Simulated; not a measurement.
# Ru2TbSi2, r2SCAN: a self-consistent calculation at fixed positions

Program: an electronic-structure code (development build), plane waves with its own PAW datasets. The cell is a slab in vacuum. It was generated, and needn't be a real material.

## Input

Lengths are in Å, energies in eV and positions fractional. Keys for the starting density, mixing and convergence are left out.

```yaml
crystal:
  lattice:
    - [4.126923, 0.0, 0.0]
    - [-0.005478, -4.180253, 0.0]
    - [0.0, 0.0, 20.69026798]
  atoms:
    - { symbol: Ru, position: [0.438838, 0.043238, 0.53066765] }
    - { symbol: Ru, position: [0.957914, 0.559989, 0.5293831] }
    - { symbol: Tb, position: [0.934436, 0.070682, 0.41082117] }
    - { symbol: Si, position: [0.434297, 0.570823, 0.47321451] }
    - { symbol: Si, position: [0.961702, 0.054217, 0.58917884] }
kpoints:
  mp_grid: { grid: [4, 4, 1], shift: [0.5, 0.5, 0.0] }
magnetization:
  spin_polarized: false
scf:
  occupations: { method: fermi_dirac }
hamiltonian:
  pseudopotentials: { kind: paw }
  xc: r2scan
efield:
  axis: 3
  dipole_correction: true
  amplitude: 0.114
basis:
  ecutwfc: 500
```

## Result

- Free energy: -23011.4981 eV per cell, -4602.2996 eV per atom (its zero depends on the PAW datasets)
- Energy extrapolated to zero smearing: -23011.3725 eV per cell
- Valence electrons: 59
- k-points at the start of the run: 8
- Spin: not polarised

Electrons near each atom are the smooth valence density's integral over a sphere (radii in Å: Ru 1.40, Tb 1.40, Si 1.40). The spheres may overlap, only waves up to 11 Å⁻¹ are summed, and the values aren't ionic charges.

| Atom | Electrons |
|---|---|
| Ru 1 | 15.38 |
| Ru 2 | 15.37 |
| Tb 3 | 16.70 |
| Si 4 | 3.87 |
| Si 5 | 3.55 |

Long-wave Fourier components of the smooth valence density, as its integral over the cell times exp(-iG·r), in electrons:

| h k l | d, Å | Re | Im |
|---|---|---|---|
| 0 0 1 | 20.690 | -54.1 | -2.57 |
| 0 0 2 | 10.345 | 41.3 | 2.84 |
| 0 0 3 | 6.897 | -25.1 | 0.28 |
| 0 0 4 | 5.173 | 10.5 | -6.37 |
| 0 1 0 | 4.180 | 13.0 | -4.54 |
| 0 0 5 | 4.138 | -0.46 | 13.9 |
| 1 0 0 | 4.127 | 13.2 | 3.80 |
| 0 1 1 | 4.098 | -13.6 | -1.63 |
| 0 1 -1 | 4.098 | -7.93 | 8.74 |
| 1 0 1 | 4.047 | -8.15 | -8.34 |
| 1 0 -1 | 4.047 | -13.8 | 2.47 |
| 0 1 2 | 3.876 | 9.71 | 7.62 |
| 0 1 -2 | 3.876 | 0.13 | -9.57 |
| 1 0 2 | 3.833 | 0.40 | 9.66 |

This state isn't known to be the ground state.
